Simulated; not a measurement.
# Ga3Mg3La3, PBE: a self-consistent calculation at fixed positions

Program: an electronic-structure code (development build), plane waves with its own PAW datasets. The cell is strained, with displaced atoms. It was generated, and needn't be a real material.

## Input

Lengths are in Å, energies in eV and positions fractional. Keys for the starting density, mixing and convergence are left out.

```yaml
crystal:
  lattice:
    - [7.583892, -0.00278, 0.007761]
    - [-3.794354, 6.668746, 0.03157]
    - [0.004692, 0.024748, 4.628102]
  atoms:
    - { symbol: Ga, position: [0.343501, 0.646741, 0.542486] }
    - { symbol: Ga, position: [0.715885, 0.369717, 0.522914] }
    - { symbol: Ga, position: [0.04586, 0.003493, 0.032332] }
    - { symbol: Mg, position: [0.171654, 0.940814, 0.470679] }
    - { symbol: Mg, position: [0.748905, 0.781896, 0.417864] }
    - { symbol: Mg, position: [0.966051, 0.235282, 0.49177] }
    - { symbol: La, position: [0.557453, 0.996267, 0.063159] }
    - { symbol: La, position: [0.483635, 0.442806, 0.063853] }
    - { symbol: La, position: [0.023659, 0.62833, 0.917401] }
kpoints:
  mp_grid: { grid: [3, 3, 4], shift: [0.5, 0.5, 0.0] }
magnetization:
  spin_polarized: false
scf:
  occupations: { method: fermi_dirac }
  lower_state_search: "off"
hamiltonian:
  pseudopotentials: { kind: paw }
  xc: pbe
basis:
  ecutwfc: 420
```

## Result

- Free energy: -35872.3117 eV per cell, -3985.8124 eV per atom (its zero depends on the PAW datasets)
- Energy extrapolated to zero smearing: -35872.2303 eV per cell
- Valence electrons: 102
- k-points at the start of the run: 19
- Spin: not polarised

Electrons near each atom are the smooth valence density's integral over a sphere (radii in Å: Ga 1.40, Mg 1.40, La 1.40). The spheres may overlap, only waves up to 11 Å⁻¹ are summed, and the values aren't ionic charges.

| Atom | Electrons |
|---|---|
| Ga 1 | 12.03 |
| Ga 2 | 12.10 |
| Ga 3 | 12.10 |
| Mg 4 | 9.11 |
| Mg 5 | 9.08 |
| Mg 6 | 8.92 |
| La 7 | 8.19 |
| La 8 | 8.23 |
| La 9 | 8.32 |

Long-wave Fourier components of the smooth valence density, as its integral over the cell times exp(-iG·r), in electrons:

| h k l | d, Å | Re | Im |
|---|---|---|---|
| 0 1 0 | 6.667 | 2.17 | 7.17 |
| 1 -1 0 | 6.594 | 3.16 | -4.09 |
| 1 0 0 | 6.590 | 7.28 | 2.24 |
| 0 0 1 | 4.628 | -16.0 | -5.79 |
| 1 -2 0 | 3.836 | 14.1 | -8.09 |
| 1 1 0 | 3.833 | 26.1 | -9.83 |
| 0 1 1 | 3.821 | 10.7 | -9.46 |
| 1 0 1 | 3.800 | 4.90 | -3.51 |
| 1 -1 -1 | 3.794 | 8.53 | 2.51 |
| 2 -1 0 | 3.792 | 11.2 | -7.04 |
| 0 1 -1 | 3.783 | 10.5 | 8.36 |
| 1 -1 1 | 3.782 | 8.24 | -17.4 |
| 1 0 -1 | 3.775 | -2.89 | -7.75 |
| 0 2 0 | 3.333 | 5.59 | 5.18 |

This state isn't known to be the ground state.
